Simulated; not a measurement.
# Ag5S4PCl2, r2SCAN: a self-consistent calculation at fixed positions

Program: an electronic-structure code (development build), plane waves with its own PAW datasets. The cell is a slab in vacuum. It was generated, and needn't be a real material.

## Input

Lengths are in Å, energies in eV and positions fractional. Keys for the starting density, mixing and convergence are left out.

```yaml
crystal:
  lattice:
    - [6.228011, 0.0, 0.0]
    - [3.211085, -5.566311, 0.0]
    - [0.0, 0.0, 22.51309746]
  atoms:
    - { symbol: Ag, position: [0.397829, 0.015073, 0.377558] }
    - { symbol: Ag, position: [0.674428, 0.401464, 0.61393726] }
    - { symbol: Ag, position: [0.059884, 0.622457, 0.47085545] }
    - { symbol: Ag, position: [0.695098, 0.39423, 0.46618866] }
    - { symbol: Ag, position: [0.07382, 0.634184, 0.622442] }
    - { symbol: S, position: [0.411241, 0.713887, 0.54935074] }
    - { symbol: S, position: [0.110924, 0.313293, 0.54298352] }
    - { symbol: P, position: [0.47583, 0.996654, 0.54380625] }
    - { symbol: S, position: [0.627253, 0.002653, 0.46760292] }
    - { symbol: S, position: [0.642277, 0.035879, 0.60639658] }
    - { symbol: Cl, position: [0.951219, 0.350701, 0.38013612] }
    - { symbol: Cl, position: [0.303602, 0.645279, 0.3792148] }
kpoints:
  mp_grid: { grid: [4, 3, 1], shift: [0.0, 0.0, 0.0] }
magnetization:
  spin_polarized: false
scf:
  occupations: { method: fermi_dirac, width: 0.0267 }
  lower_state_search: "off"
hamiltonian:
  pseudopotentials: { kind: paw }
  xc: r2scan
efield:
  axis: 3
  dipole_correction: true
  amplitude: -0.189
basis:
  ecutwfc: 500
```

## Result

- Free energy: -44570.2910 eV per cell, -3714.1909 eV per atom (its zero depends on the PAW datasets)
- Energy extrapolated to zero smearing: -44570.2910 eV per cell
- Valence electrons: 138
- k-points at the start of the run: 7
- Spin: not polarised

Electrons near each atom are the smooth valence density's integral over a sphere (radii in Å: Ag 1.40, S 1.32, P 1.39, Cl 1.28). The spheres may overlap, only waves up to 11 Å⁻¹ are summed, and the values aren't ionic charges.

| Atom | Electrons |
|---|---|
| Ag 1 | 17.90 |
| Ag 2 | 18.03 |
| Ag 3 | 17.97 |
| Ag 4 | 17.94 |
| Ag 5 | 17.86 |
| S 6 | 5.52 |
| S 7 | 5.39 |
| P 8 | 5.94 |
| S 9 | 5.60 |
| S 10 | 5.76 |
| Cl 11 | 6.23 |
| Cl 12 | 6.17 |

Long-wave Fourier components of the smooth valence density, as its integral over the cell times exp(-iG·r), in electrons:

| h k l | d, Å | Re | Im |
|---|---|---|---|
| 0 0 1 | 22.513 | -115 | 2.57 |
| 0 0 2 | 11.257 | 58.3 | -2.51 |
| 0 0 3 | 7.504 | 0.56 | -1.72 |
| 0 0 4 | 5.628 | -33.2 | 9.85 |
| 0 1 0 | 5.566 | -30.1 | 1.61 |
| 1 1 0 | 5.476 | -2.45 | 3.97 |
| 0 1 1 | 5.404 | 23.8 | -17.1 |
| 0 1 -1 | 5.404 | 30.0 | 14.9 |
| 1 0 0 | 5.395 | -2.55 | 4.15 |
| 1 1 1 | 5.320 | -12.4 | 6.41 |
| 1 1 -1 | 5.320 | 15.2 | -14.3 |
| 1 0 1 | 5.246 | -10.2 | 2.36 |
| 1 0 -1 | 5.246 | 12.8 | -13.5 |
| 0 1 2 | 4.990 | -14.9 | 21.0 |

This state isn't known to be the ground state.
